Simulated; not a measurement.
# O2NaMn, PBE: a self-consistent calculation at fixed positions

Program: an electronic-structure code (development build), plane waves with its own PAW datasets. The cell is strained, with displaced atoms. It was generated, and needn't be a real material.

## Input

Lengths are in Å, energies in eV and positions fractional. Keys for the starting density, mixing and convergence are left out.

```yaml
crystal:
  lattice:
    - [-0.041444, 2.840472, 0.041033]
    - [2.898897, -1.461027, -0.071748]
    - [-0.506524, 1.352233, -5.544114]
  atoms:
    - { symbol: O, position: [0.150523, 0.72053, 0.218812] }
    - { symbol: O, position: [0.707326, 0.235409, 0.749965] }
    - { symbol: Na, position: [0.491189, 0.477809, 0.489512] }
    - { symbol: Mn, position: [0.031597, 0.029631, 0.943465] }
kpoints:
  mp_grid: { grid: [7, 6, 3], shift: [0.5, 0.0, 0.5] }
magnetization:
  spin_polarized: false
scf:
  occupations: { method: fermi_dirac }
  lower_state_search: "off"
hamiltonian:
  pseudopotentials: { kind: paw }
  xc: pbe
basis:
  ecutwfc: 420
```

## Result

- Free energy: -6518.8800 eV per cell, -1629.7200 eV per atom (its zero depends on the PAW datasets)
- Energy extrapolated to zero smearing: -6518.7680 eV per cell
- Valence electrons: 36
- k-points at the start of the run: 64
- Spin: not polarised

Electrons near each atom are the smooth valence density's integral over a sphere (radii in Å: O 0.95, Na 1.40, Mn 1.40). The spheres may overlap, only waves up to 11 Å⁻¹ are summed, and the values aren't ionic charges.

| Atom | Electrons |
|---|---|
| O 1 | 5.50 |
| O 2 | 5.68 |
| Na 3 | 8.73 |
| Mn 4 | 14.65 |

Long-wave Fourier components of the smooth valence density, as the integral over the cell of the density times exp(-iG·r), in electrons:

| h k l | d, Å | Re | Im |
|---|---|---|---|
| 0 0 1 | 5.571 | 5.42 | 4.06 |
| 0 1 0 | 2.871 | 2.93 | -2.84 |
| 0 0 2 | 2.785 | 5.62 | 5.64 |
| 0 1 -1 | 2.628 | 6.28 | -4.77 |
| 1 -1 1 | 2.514 | 0.84 | 2.47 |
| 1 -1 0 | 2.507 | 7.95 | -2.97 |
| 0 1 1 | 2.482 | 22.3 | 4.57 |
| 1 0 0 | 2.482 | 3.98 | -1.52 |
| 1 0 1 | 2.424 | 8.63 | -1.63 |
| 1 0 -1 | 2.137 | 18.5 | -2.08 |
| 1 -1 2 | 2.123 | 17.0 | 8.31 |
| 1 -1 -1 | 2.111 | 2.16 | -1.96 |
| 0 1 -2 | 2.073 | -1.53 | -6.08 |
| 1 0 2 | 2.031 | -0.38 | 1.37 |

This state isn't known to be the ground state. Spin polarisation was switched off, and a magnetic state may lie much lower.
